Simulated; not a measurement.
# Yb3HoAu2, a composed functional +U: a self-consistent calculation at fixed positions

Program: an electronic-structure code (development build), plane waves with its own PAW datasets. The cell is a crystal's, with a point defect. It was generated, and needn't be a real material.

## Input

Lengths are in Å, energies in eV and positions fractional. Keys for the starting density, mixing and convergence are left out.

```yaml
crystal:
  lattice:
    - [0.021475, -0.112242, 5.565399]
    - [3.510554, -3.56811, 2.866893]
    - [3.529646, 3.608677, -2.83985]
  atoms:
    - { symbol: Yb, position: [0.639428, 0.497292, 0.827441] }
    - { symbol: Yb, position: [0.224452, 0.104697, 0.495341] }
    - { symbol: Yb, position: [0.346441, 0.43453, 0.160497] }
    - { symbol: Ho, position: [0.81176, 0.841394, 0.478895] }
    - { symbol: Au, position: [0.288795, 0.985847, 0.968185] }
    - { symbol: Au, position: [0.649185, 0.026234, 0.95766] }
kpoints:
  mp_grid: { grid: [4, 4, 4], shift: [0.0, 0.0, 0.5] }
magnetization:
  spin_polarized: false
scf:
  occupations: { method: fermi_dirac }
hamiltonian:
  pseudopotentials: { kind: paw }
  xc: { exchange: r2scan, correlation: pbesol }
  hubbard:
    projectors: all-electron-ortho-atomic
    sites:
      - { species: Ho, l: f, u_eff: 4.16 }
      - { species: Yb, l: f, u_eff: 2.57 }
basis:
  ecutwfc: 500
```

## Result

- Free energy: -79141.7596 eV per cell, -13190.2933 eV per atom (its zero depends on the PAW datasets)
- Energy extrapolated to zero smearing: -79141.6345 eV per cell
- Valence electrons: 131
- k-points at the start of the run: 32
- Spin: not polarised

Electrons near each atom are the smooth valence density's integral over a sphere (radii in Å: Yb 1.40, Ho 1.40, Au 1.40). The spheres may overlap, only waves up to 11 Å⁻¹ are summed, and the values aren't ionic charges.

| Atom | Electrons |
|---|---|
| Yb 1 | 22.25 |
| Yb 2 | 22.38 |
| Yb 3 | 22.36 |
| Ho 4 | 19.00 |
| Au 5 | 18.60 |
| Au 6 | 18.66 |

Eigenvalues of the Hubbard occupation matrices (for one spin):

- Yb 1 4f: 0.98 0.98 0.99 0.99 0.99 0.99 0.99
- Yb 2 4f: 0.98 0.98 0.98 0.99 0.99 0.99 0.99
- Yb 3 4f: 0.98 0.98 0.98 0.99 0.99 0.99 1.00
- Ho 4 4f: 0.01 0.21 1.00 1.00 1.00 1.00 1.00

Long-wave Fourier components of the smooth valence density, as its integral over the cell times exp(-iG·r), in electrons:

| h k l | d, Å | Re | Im |
|---|---|---|---|
| 0 0 1 | 5.014 | 13.5 | 5.21 |
| 0 1 0 | 4.956 | 17.7 | -7.68 |
| 1 1 -1 | 4.457 | -12.2 | -1.97 |
| 1 1 0 | 4.381 | -11.3 | -0.71 |
| 1 0 -1 | 4.347 | -7.40 | 5.65 |
| 1 0 0 | 4.286 | -26.7 | -7.57 |
| 0 1 -1 | 3.530 | -9.59 | -9.05 |
| 0 1 1 | 3.520 | -17.9 | -3.69 |
| 1 1 -2 | 2.794 | -48.6 | -5.40 |
| 1 2 -1 | 2.782 | 44.4 | 14.4 |
| 2 1 -1 | 2.781 | 41.4 | 1.81 |
| 1 0 -2 | 2.764 | 32.8 | -4.35 |
| 1 2 0 | 2.761 | -38.0 | -10.8 |
| 1 1 1 | 2.738 | 38.7 | 11.0 |

This state isn't known to be the ground state.
